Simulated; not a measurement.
# Tl2F6SrMo, r2SCAN: a self-consistent calculation at fixed positions

Program: an electronic-structure code (development build), plane waves with its own PAW datasets. The cell is a known structure type with other elements put in, at an estimated volume. It was generated, and needn't be a real material.

## Input

Lengths are in Å, energies in eV and positions fractional. Keys for the starting density, mixing and convergence are left out.

```yaml
crystal:
  lattice:
    - [0.0, 4.470689, 4.470689]
    - [4.470689, 0.0, 4.470689]
    - [4.470689, 4.470689, 0.0]
  atoms:
    - { symbol: Tl, position: [0.25, 0.25, 0.25] }
    - { symbol: Tl, position: [0.75, 0.75, 0.75] }
    - { symbol: F, position: [0.765, 0.235, 0.235] }
    - { symbol: F, position: [0.235, 0.765, 0.235] }
    - { symbol: F, position: [0.235, 0.765, 0.765] }
    - { symbol: F, position: [0.765, 0.235, 0.765] }
    - { symbol: F, position: [0.235, 0.235, 0.765] }
    - { symbol: F, position: [0.765, 0.765, 0.235] }
    - { symbol: Sr, position: [0.5, 0.5, 0.5] }
    - { symbol: Mo, position: [0.0, 0.0, 0.0] }
kpoints:
  mp_grid: { grid: [4, 4, 4], shift: [0.0, 0.0, 0.0] }
magnetization:
  spin_polarized: false
scf:
  occupations: { method: gaussian, width: 0.1477 }
  lower_state_search: "off"
hamiltonian:
  pseudopotentials: { kind: paw }
  xc: r2scan
basis:
  ecutwfc: 500
```

## Result

- Free energy: -36304.5380 eV per cell, -3630.4538 eV per atom (its zero depends on the PAW datasets)
- Energy extrapolated to zero smearing: -36304.4154 eV per cell
- Valence electrons: 92
- k-points at the start of the run: 8
- Spin: not polarised

Electrons near each atom are the smooth valence density's integral over a sphere (radii in Å: Tl 1.40, F 0.96, Sr 1.40, Mo 1.40). The spheres may overlap, only waves up to 11 Å⁻¹ are summed, and the values aren't ionic charges.

| Atom | Electrons |
|---|---|
| Tl 1 | 11.11 |
| Tl 2 | 11.11 |
| F 3 | 6.74 |
| F 4 | 6.74 |
| F 5 | 6.74 |
| F 6 | 6.74 |
| F 7 | 6.74 |
| F 8 | 6.74 |
| Sr 9 | 8.13 |
| Mo 10 | 12.64 |

Long-wave Fourier components of the smooth valence density, as its integral over the cell times exp(-iG·r), in electrons:

| h k l | d, Å | Re | Im |
|---|---|---|---|
| 0 0 1 | 5.162 | 7.49 | 0.00 |
| 0 1 0 | 5.162 | 7.49 | 0.00 |
| 1 0 0 | 5.162 | 7.49 | 0.00 |
| 1 1 1 | 5.162 | 7.49 | 0.00 |
| 0 1 1 | 4.471 | 11.1 | 0.00 |
| 1 0 1 | 4.471 | 11.1 | 0.00 |
| 1 1 0 | 4.471 | 11.1 | 0.00 |
| 0 1 -1 | 3.161 | 16.7 | 0.00 |
| 1 0 -1 | 3.161 | 16.7 | 0.00 |
| 1 1 2 | 3.161 | 16.7 | 0.00 |
| 1 2 1 | 3.161 | 16.7 | 0.00 |
| 1 -1 0 | 3.161 | 16.7 | 0.00 |
| 2 1 1 | 3.161 | 16.7 | 0.00 |
| 0 1 2 | 2.696 | 1.83 | 0.00 |

This state isn't known to be the ground state.
